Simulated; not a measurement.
# Al2O4H4, r2SCAN: a self-consistent calculation at fixed positions

Program: an electronic-structure code (development build), plane waves with its own PAW datasets. The cell matches entry 9017379 of the Crystallography Open Database, at 0.971 times its volume per atom.

## Input

Lengths are in Å, energies in eV and positions fractional. Keys for the starting density, mixing and convergence are left out.

```yaml
crystal:
  lattice:
    - [1.42402206, 6.06051114, 0.0]
    - [1.42402206, -6.06051114, 0.0]
    - [0.0, 0.0, -3.67294703]
  atoms:
    - { symbol: Al, position: [0.6828, 0.3172, 0.75] }
    - { symbol: Al, position: [0.3172, 0.6828, 0.25] }
    - { symbol: O, position: [0.2902, 0.7098, 0.75] }
    - { symbol: O, position: [0.7098, 0.2902, 0.25] }
    - { symbol: O, position: [0.082, 0.918, 0.75] }
    - { symbol: O, position: [0.918, 0.082, 0.25] }
    - { symbol: H, position: [0.0186, 0.9814, 0.6076] }
    - { symbol: H, position: [0.9814, 0.0186, 0.1076] }
    - { symbol: H, position: [0.9814, 0.0186, 0.3924] }
    - { symbol: H, position: [0.0186, 0.9814, 0.8924] }
kpoints:
  mp_grid: { grid: [6, 6, 5], shift: [0.0, 0.0, 0.5] }
magnetization:
  spin_polarized: false
scf:
  occupations: { method: fermi_dirac }
  lower_state_search: "off"
hamiltonian:
  pseudopotentials: { kind: paw }
  xc: r2scan
basis:
  ecutwfc: 500
```

## Result

- Free energy: -3413.1833 eV per cell, -341.3183 eV per atom (its zero depends on the PAW datasets)
- Energy extrapolated to zero smearing: -3413.1640 eV per cell
- Valence electrons: 34
- k-points at the start of the run: 39
- Spin: not polarised

Electrons near each atom are the smooth valence density's integral over a sphere (radii in Å: Al 1.40, O 0.95, H 0.66). The spheres may overlap, only waves up to 11 Å⁻¹ are summed, and the values aren't ionic charges.

| Atom | Electrons |
|---|---|
| Al 1 | 4.08 |
| Al 2 | 4.08 |
| O 3 | 5.97 |
| O 4 | 5.97 |
| O 5 | 6.30 |
| O 6 | 6.30 |
| H 7 | 1.35 |
| H 8 | 1.35 |
| H 9 | 1.35 |
| H 10 | 1.35 |

Long-wave Fourier components of the smooth valence density, as its integral over the cell times exp(-iG·r), in electrons:

| h k l | d, Å | Re | Im |
|---|---|---|---|
| 1 -1 0 | 6.061 | -3.31 | 0.00 |
| 1 -1 1 | 3.141 | 4.37 | 0.00 |
| 1 -1 -1 | 3.141 | -4.37 | 0.00 |
| 2 -2 0 | 3.030 | 2.76 | 0.00 |
| 0 1 0 | 2.772 | 7.07 | 0.00 |
| 1 0 0 | 2.772 | 7.07 | 0.00 |
| 2 -2 1 | 2.337 | 13.2 | 0.00 |
| 2 -2 -1 | 2.337 | -13.2 | 0.00 |
| 1 -2 0 | 2.328 | 7.07 | 0.00 |
| 2 -1 0 | 2.328 | 7.07 | 0.00 |
| 0 1 1 | 2.213 | -10.4 | 0.00 |
| 0 1 -1 | 2.213 | 10.4 | 0.00 |
| 1 0 1 | 2.213 | 10.4 | 0.00 |
| 1 0 -1 | 2.213 | -10.4 | 0.00 |

This state isn't known to be the ground state.
